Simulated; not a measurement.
# Cl4Pt4, PBE: a self-consistent calculation at fixed positions

Program: an electronic-structure code (development build), plane waves with its own PAW datasets. The cell is a known structure type with other elements put in, at an estimated volume. It was generated, and needn't be a real material.

## Input

Lengths are in Å, energies in eV and positions fractional. Keys for the starting density, mixing and convergence are left out.

```yaml
crystal:
  lattice:
    - [3.987284, 0.0, 0.0]
    - [0.0, 3.987284, 0.0]
    - [0.0, 0.0, 11.273174]
  atoms:
    - { symbol: Cl, position: [0.25, 0.25, 0.157] }
    - { symbol: Cl, position: [0.25, 0.25, 0.657] }
    - { symbol: Cl, position: [0.75, 0.75, 0.343] }
    - { symbol: Cl, position: [0.75, 0.75, 0.843] }
    - { symbol: Pt, position: [0.0, 0.0, 0.0] }
    - { symbol: Pt, position: [0.5, 0.0, 0.5] }
    - { symbol: Pt, position: [0.5, 0.5, 0.0] }
    - { symbol: Pt, position: [0.0, 0.5, 0.5] }
kpoints:
  mp_grid: { grid: [5, 5, 2], shift: [0.5, 0.5, 0.5] }
magnetization:
  spin_polarized: false
scf:
  occupations: { method: gaussian, width: 0.2669 }
  lower_state_search: "off"
hamiltonian:
  pseudopotentials: { kind: paw }
  xc: pbe
basis:
  ecutwfc: 420
```

## Result

- Free energy: -54410.6252 eV per cell, -6801.3282 eV per atom (its zero depends on the PAW datasets)
- Energy extrapolated to zero smearing: -54410.5574 eV per cell
- Valence electrons: 100
- k-points at the start of the run: 6
- Spin: not polarised

Electrons near each atom are the smooth valence density's integral over a sphere (radii in Å: Cl 1.28, Pt 1.40). The spheres may overlap, only waves up to 11 Å⁻¹ are summed, and the values aren't ionic charges.

| Atom | Electrons |
|---|---|
| Cl 1 | 6.37 |
| Cl 2 | 6.37 |
| Cl 3 | 6.37 |
| Cl 4 | 6.37 |
| Pt 5 | 17.01 |
| Pt 6 | 17.01 |
| Pt 7 | 17.01 |
| Pt 8 | 17.01 |

Long-wave Fourier components of the smooth valence density, as its integral over the cell times exp(-iG·r), in electrons:

| h k l | d, Å | Re | Im |
|---|---|---|---|
| 0 0 2 | 5.637 | 52.6 | 0.00 |
| 0 1 2 | 3.255 | -13.9 | 0.00 |
| 0 1 -2 | 3.255 | 13.9 | 0.00 |
| 1 0 2 | 3.255 | -13.9 | 0.00 |
| 1 0 -2 | 3.255 | 13.9 | 0.00 |
| 1 1 0 | 2.819 | -12.4 | 0.00 |
| 1 -1 0 | 2.819 | 12.4 | 0.00 |
| 0 0 4 | 2.818 | 31.8 | 0.00 |
| 1 1 1 | 2.735 | 39.3 | 0.00 |
| 1 1 -1 | 2.735 | 39.3 | 0.00 |
| 1 -1 1 | 2.735 | 39.3 | 0.00 |
| 1 -1 -1 | 2.735 | 39.3 | 0.00 |
| 1 1 2 | 2.522 | 4.03 | 0.00 |
| 1 1 -2 | 2.522 | 4.03 | 0.00 |

This state isn't known to be the ground state.
